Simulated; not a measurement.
# As2Cd2Ca, HSE06: a self-consistent calculation at fixed positions

Program: an electronic-structure code (development build), plane waves with its own PAW datasets. The cell is strained, with displaced atoms. It was generated, and needn't be a real material.

## Input

Lengths are in Å, energies in eV and positions fractional. Keys for the starting density, mixing and convergence are left out.

```yaml
crystal:
  lattice:
    - [4.169349, 0.083469, -0.021058]
    - [-2.012388, 3.798031, -0.065204]
    - [-0.034453, -0.143072, 7.131522]
  atoms:
    - { symbol: As, position: [0.313184, 0.682301, 0.230352] }
    - { symbol: As, position: [0.676342, 0.360015, 0.737156] }
    - { symbol: Cd, position: [0.340806, 0.71127, 0.621069] }
    - { symbol: Cd, position: [0.627911, 0.346675, 0.366227] }
    - { symbol: Ca, position: [0.987352, 0.971582, 0.009602] }
kpoints:
  mp_grid: { grid: [3, 3, 2], shift: [0, 0, 0] }
magnetization:
  spin_polarized: false
scf:
  occupations: { method: fermi_dirac }
hamiltonian:
  pseudopotentials: { kind: paw }
  xc: hse06
basis:
  ecutwfc: 420
```

## Result

The hybrid ran on the mesh above. Its free energy and density were then corrected to a 5×5×3 mesh, by adding the change that a PBE run showed between the two meshes.

- Free energy: -28051.4315 eV per cell, -5610.2863 eV per atom (its zero depends on the PAW datasets)
- Valence electrons: 80
- k-points at the start of the run: 10
- Spin: not polarised

Electrons near each atom are the smooth valence density's integral over a sphere (radii in Å: As 1.40, Cd 1.40, Ca 1.40). The spheres may overlap, only waves up to 11 Å⁻¹ are summed, and the values aren't ionic charges.

| Atom | Electrons |
|---|---|
| As 1 | 14.28 |
| As 2 | 14.26 |
| Cd 3 | 18.87 |
| Cd 4 | 18.87 |
| Ca 5 | 8.42 |

Long-wave Fourier components of the smooth valence density, as its integral over the cell times exp(-iG·r), in electrons:

| h k l | d, Å | Re | Im |
|---|---|---|---|
| 0 0 1 | 7.127 | -16.3 | -1.47 |
| 0 1 0 | 3.835 | -18.3 | 5.16 |
| 1 0 0 | 3.722 | -21.8 | -1.66 |
| 1 -1 0 | 3.604 | -19.1 | -6.47 |
| 0 0 2 | 3.564 | -16.6 | -5.43 |
| 0 1 -1 | 3.434 | 14.4 | -0.13 |
| 1 0 -1 | 3.337 | 21.6 | -0.73 |
| 0 1 1 | 3.323 | 13.6 | 1.66 |
| 1 0 1 | 3.263 | 14.5 | 1.36 |
| 1 -1 1 | 3.230 | 14.1 | 0.86 |
| 1 -1 -1 | 3.202 | 14.1 | 5.01 |
| 0 1 -2 | 2.664 | -8.01 | 4.22 |
| 1 0 -2 | 2.610 | 32.5 | -0.05 |
| 0 1 2 | 2.561 | 36.9 | -1.29 |

This state isn't known to be the ground state.
